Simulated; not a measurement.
# PtPd2LuB, PBE0: a self-consistent calculation at fixed positions

Program: an electronic-structure code (development build), plane waves with its own PAW datasets. The cell is a crystal's, with a point defect. It was generated, and needn't be a real material.

## Input

Lengths are in Å, energies in eV and positions fractional. Keys for the starting density, mixing and convergence are left out.

```yaml
crystal:
  lattice:
    - [3.955006, 0.108239, 0.072316]
    - [0.108239, 3.975735, 0.031514]
    - [0.072316, 0.031514, 3.970443]
  atoms:
    - { symbol: Pt, position: [0.021107, 0.517432, 0.496915] }
    - { symbol: Pd, position: [0.501129, 0.985851, 0.480922] }
    - { symbol: Pd, position: [0.500282, 0.477746, 0.99591] }
    - { symbol: Lu, position: [0.038619, 0.969349, 0.017998] }
    - { symbol: B, position: [0.478745, 0.507882, 0.483155] }
kpoints:
  mp_grid: { grid: [3, 3, 3], shift: [0, 0, 0] }
magnetization:
  spin_polarized: false
scf:
  occupations: { method: fermi_dirac }
hamiltonian:
  pseudopotentials: { kind: paw }
  xc: pbe0
basis:
  ecutwfc: 420
```

## Result

The hybrid ran on the mesh above. Its free energy and density were then corrected to a 5×5×5 mesh, by adding the change that a PBE run showed between the two meshes.

- Free energy: -41358.5691 eV per cell, -8271.7138 eV per atom (its zero depends on the PAW datasets)
- Valence electrons: 82
- k-points at the start of the run: 14
- Spin: not polarised

Electrons near each atom are the smooth valence density's integral over a sphere (radii in Å: Pt 1.40, Pd 1.40, Lu 1.40, B 1.15). The spheres may overlap, only waves up to 11 Å⁻¹ are summed, and the values aren't ionic charges.

| Atom | Electrons |
|---|---|
| Pt 1 | 17.82 |
| Pd 2 | 18.13 |
| Pd 3 | 18.11 |
| Lu 4 | 23.26 |
| B 5 | 4.35 |

Long-wave Fourier components of the smooth valence density, as its integral over the cell times exp(-iG·r), in electrons:

| h k l | d, Å | Re | Im |
|---|---|---|---|
| 0 1 0 | 3.971 | 4.24 | 4.67 |
| 0 0 1 | 3.968 | 4.42 | -4.02 |
| 1 0 0 | 3.949 | 2.67 | -6.67 |
| 1 1 0 | 2.879 | 7.83 | 2.46 |
| 1 0 1 | 2.851 | 6.49 | -3.31 |
| 0 1 1 | 2.827 | 6.12 | -3.70 |
| 0 1 -1 | 2.787 | 4.98 | 2.52 |
| 1 0 -1 | 2.750 | 7.38 | -1.62 |
| 1 -1 0 | 2.727 | 5.90 | -6.86 |
| 1 1 1 | 2.372 | 39.9 | -1.05 |
| 1 1 -1 | 2.291 | 38.8 | -0.50 |
| 1 -1 1 | 2.263 | 36.5 | -8.44 |
| 1 -1 -1 | 2.232 | 37.0 | -8.12 |
| 0 2 0 | 1.986 | 32.4 | 6.56 |

This state isn't known to be the ground state.
